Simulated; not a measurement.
# CrCaO6Sr2, PBE: a self-consistent calculation at fixed positions

Program: an electronic-structure code (development build), plane waves with its own PAW datasets. The cell is a known structure type with other elements put in, then strained and with its atoms displaced. It was generated, and needn't be a real material.

## Input

Lengths are in Å, energies in eV and positions fractional. Keys for the starting density, mixing and convergence are left out.

```yaml
crystal:
  lattice:
    - [-0.008136, 5.722988, 0.002755]
    - [5.741244, -0.008136, -0.012497]
    - [2.875476, 2.855459, -4.079204]
  atoms:
    - { symbol: Cr, position: [0.49872, 0.517098, 0.988997] }
    - { symbol: Ca, position: [0.04223, 0.034382, 0.9628] }
    - { symbol: O, position: [0.220476, 0.296558, 0.02496] }
    - { symbol: O, position: [0.272925, 0.749611, 0.039844] }
    - { symbol: O, position: [0.775755, 0.674576, 0.037404] }
    - { symbol: O, position: [0.718505, 0.219399, 0.992575] }
    - { symbol: O, position: [0.268138, 0.248588, 0.46143] }
    - { symbol: O, position: [0.721135, 0.718188, 0.550837] }
    - { symbol: Sr, position: [0.751408, 0.238922, 0.485444] }
    - { symbol: Sr, position: [0.242051, 0.734175, 0.519639] }
kpoints:
  mp_grid: { grid: [4, 4, 5], shift: [0.0, 0.5, 0.0] }
magnetization:
  spin_polarized: false
scf:
  occupations: { method: fermi_dirac }
  lower_state_search: "off"
hamiltonian:
  pseudopotentials: { kind: paw }
  xc: pbe
basis:
  ecutwfc: 420
```

## Result

- Free energy: -15695.5690 eV per cell, -1569.5569 eV per atom (its zero depends on the PAW datasets)
- Energy extrapolated to zero smearing: -15695.5371 eV per cell
- Valence electrons: 80
- k-points at the start of the run: 40
- Spin: not polarised

Electrons near each atom are the smooth valence density's integral over a sphere (radii in Å: Cr 1.40, Ca 1.40, O 0.95, Sr 1.40). The spheres may overlap, only waves up to 11 Å⁻¹ are summed, and the values aren't ionic charges.

| Atom | Electrons |
|---|---|
| Cr 1 | 14.55 |
| Ca 2 | 9.22 |
| O 3 | 5.67 |
| O 4 | 5.64 |
| O 5 | 5.58 |
| O 6 | 5.58 |
| O 7 | 5.65 |
| O 8 | 5.62 |
| Sr 9 | 8.03 |
| Sr 10 | 8.00 |

Long-wave Fourier components of the smooth valence density, as its integral over the cell times exp(-iG·r), in electrons:

| h k l | d, Å | Re | Im |
|---|---|---|---|
| 0 1 1 | 4.703 | -8.05 | 0.77 |
| 1 0 0 | 4.685 | -5.17 | -2.12 |
| 0 1 0 | 4.684 | -8.11 | -0.94 |
| 1 0 1 | 4.681 | -5.24 | -1.11 |
| 0 0 1 | 4.074 | 15.8 | -0.14 |
| 1 -1 0 | 4.059 | 14.1 | 0.99 |
| 1 1 1 | 4.047 | 14.9 | -0.91 |
| 1 -1 -1 | 2.881 | 13.5 | -0.65 |
| 1 1 2 | 2.875 | 13.8 | 2.31 |
| 0 2 1 | 2.871 | 16.6 | -0.23 |
| 1 -1 1 | 2.870 | 12.9 | 2.39 |
| 1 1 0 | 2.868 | 13.8 | -3.52 |
| 2 0 1 | 2.861 | 15.8 | 1.36 |
| 0 1 2 | 2.459 | 2.29 | 1.34 |

This state isn't known to be the ground state.
